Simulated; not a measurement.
# Ga2Ge2Li2, PBE: a self-consistent calculation at fixed positions

Program: an electronic-structure code (development build), plane waves with its own PAW datasets. The cell is strained, with displaced atoms. It was generated, and needn't be a real material.

## Input

Lengths are in Å, energies in eV and positions fractional. Keys for the starting density, mixing and convergence are left out.

```yaml
crystal:
  lattice:
    - [4.298712, 0.003691, -0.064843]
    - [-2.146159, 3.757753, 0.103654]
    - [-0.105348, 0.133632, 6.949656]
  atoms:
    - { symbol: Ga, position: [0.338006, 0.670964, 0.06273] }
    - { symbol: Ga, position: [0.682707, 0.322367, 0.54822] }
    - { symbol: Ge, position: [0.313925, 0.651372, 0.432079] }
    - { symbol: Ge, position: [0.673576, 0.305839, 0.946292] }
    - { symbol: Li, position: [0.007414, 0.007993, 0.228919] }
    - { symbol: Li, position: [0.984836, 0.990018, 0.737926] }
kpoints:
  mp_grid: { grid: [5, 5, 3], shift: [0.5, 0.5, 0.0] }
magnetization:
  spin_polarized: false
scf:
  occupations: { method: fermi_dirac }
  lower_state_search: "off"
hamiltonian:
  pseudopotentials: { kind: paw }
  xc: pbe
basis:
  ecutwfc: 420
```

## Result

- Free energy: -16566.8018 eV per cell, -2761.1336 eV per atom (its zero depends on the PAW datasets)
- Energy extrapolated to zero smearing: -16566.7876 eV per cell
- Valence electrons: 60
- k-points at the start of the run: 38
- Spin: not polarised

Electrons near each atom are the smooth valence density's integral over a sphere (radii in Å: Ga 1.40, Ge 1.40, Li 1.40). The spheres may overlap, only waves up to 11 Å⁻¹ are summed, and the values aren't ionic charges.

| Atom | Electrons |
|---|---|
| Ga 1 | 12.10 |
| Ga 2 | 12.00 |
| Ge 3 | 12.97 |
| Ge 4 | 12.91 |
| Li 5 | 2.60 |
| Li 6 | 2.53 |

Long-wave Fourier components of the smooth valence density, as the integral over the cell of the density times exp(-iG·r), in electrons:

| h k l | d, Å | Re | Im |
|---|---|---|---|
| 0 0 1 | 6.944 | 0.21 | -2.08 |
| 0 1 0 | 3.757 | -15.3 | -1.55 |
| 1 0 0 | 3.735 | -14.6 | 0.35 |
| 1 -1 0 | 3.726 | -20.3 | 2.33 |
| 0 0 2 | 3.472 | 26.1 | 1.11 |
| 0 1 1 | 3.359 | 14.3 | 1.08 |
| 1 -1 -1 | 3.347 | -11.6 | -0.34 |
| 1 0 -1 | 3.299 | 11.3 | 0.44 |
| 1 0 1 | 3.279 | -14.4 | 2.11 |
| 0 1 -1 | 3.253 | -10.1 | -2.48 |
| 1 -1 1 | 3.223 | 11.2 | -0.44 |
| 0 1 2 | 2.600 | -14.1 | -4.32 |
| 1 -1 -2 | 2.599 | -18.1 | 1.53 |
| 1 0 -2 | 2.552 | -15.0 | 2.70 |

This state isn't known to be the ground state.
